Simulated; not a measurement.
# RhSb, PBE: a self-consistent calculation at fixed positions

Program: an electronic-structure code (development build), plane waves with its own PAW datasets. The cell is a known structure type with other elements put in, then strained and with its atoms displaced. It was generated, and needn't be a real material.

## Input

Lengths are in Å, energies in eV and positions fractional. Keys for the starting density, mixing and convergence are left out.

```yaml
crystal:
  lattice:
    - [1.983697, 3.342389, -0.07444]
    - [-1.916787, 3.303759, -0.023514]
    - [-0.068002, -2.266131, 3.542432]
  atoms:
    - { symbol: Rh, position: [0.043508, 0.050998, 0.044667] }
    - { symbol: Sb, position: [0.713821, 0.385208, 0.448226] }
kpoints:
  mp_grid: { grid: [6, 6, 5], shift: [0.5, 0.0, 0.5] }
magnetization:
  spin_polarized: false
scf:
  occupations: { method: fermi_dirac, width: 0.0113 }
  lower_state_search: "off"
hamiltonian:
  pseudopotentials: { kind: paw }
  xc: pbe
basis:
  ecutwfc: 420
```

## Result

- Free energy: -12886.0565 eV per cell, -6443.0282 eV per atom (its zero depends on the PAW datasets)
- Energy extrapolated to zero smearing: -12886.0563 eV per cell
- Valence electrons: 32
- k-points at the start of the run: 90
- Spin: not polarised

Electrons near each atom are the smooth valence density's integral over a sphere (radii in Å: Rh 1.40, Sb 1.40). The spheres may overlap, only waves up to 11 Å⁻¹ are summed, and the values aren't ionic charges.

| Atom | Electrons |
|---|---|
| Rh 1 | 16.47 |
| Sb 2 | 13.39 |

Long-wave Fourier components of the smooth valence density, as its integral over the cell times exp(-iG·r), in electrons:

| h k l | d, Å | Re | Im |
|---|---|---|---|
| 0 0 1 | 3.508 | 2.18 | -6.59 |
| 1 1 -1 | 3.194 | 5.36 | 4.12 |
| 1 0 0 | 3.194 | 8.81 | 6.08 |
| 0 1 0 | 3.186 | 3.71 | -9.76 |
| 1 0 -1 | 2.900 | 9.63 | -8.29 |
| 0 1 -1 | 2.807 | 17.8 | 2.82 |
| 1 1 0 | 2.773 | 15.0 | -10.4 |
| 1 1 -2 | 2.092 | 8.94 | -6.05 |
| 0 1 1 | 2.073 | 8.82 | 1.24 |
| 1 0 1 | 2.042 | 9.04 | -8.78 |
| 1 -1 0 | 1.950 | 3.69 | -4.67 |
| 2 1 -1 | 1.942 | 1.60 | -7.74 |
| 1 2 -1 | 1.910 | 10.5 | -4.94 |
| 1 0 -2 | 1.819 | 7.56 | 6.29 |

This state isn't known to be the ground state.
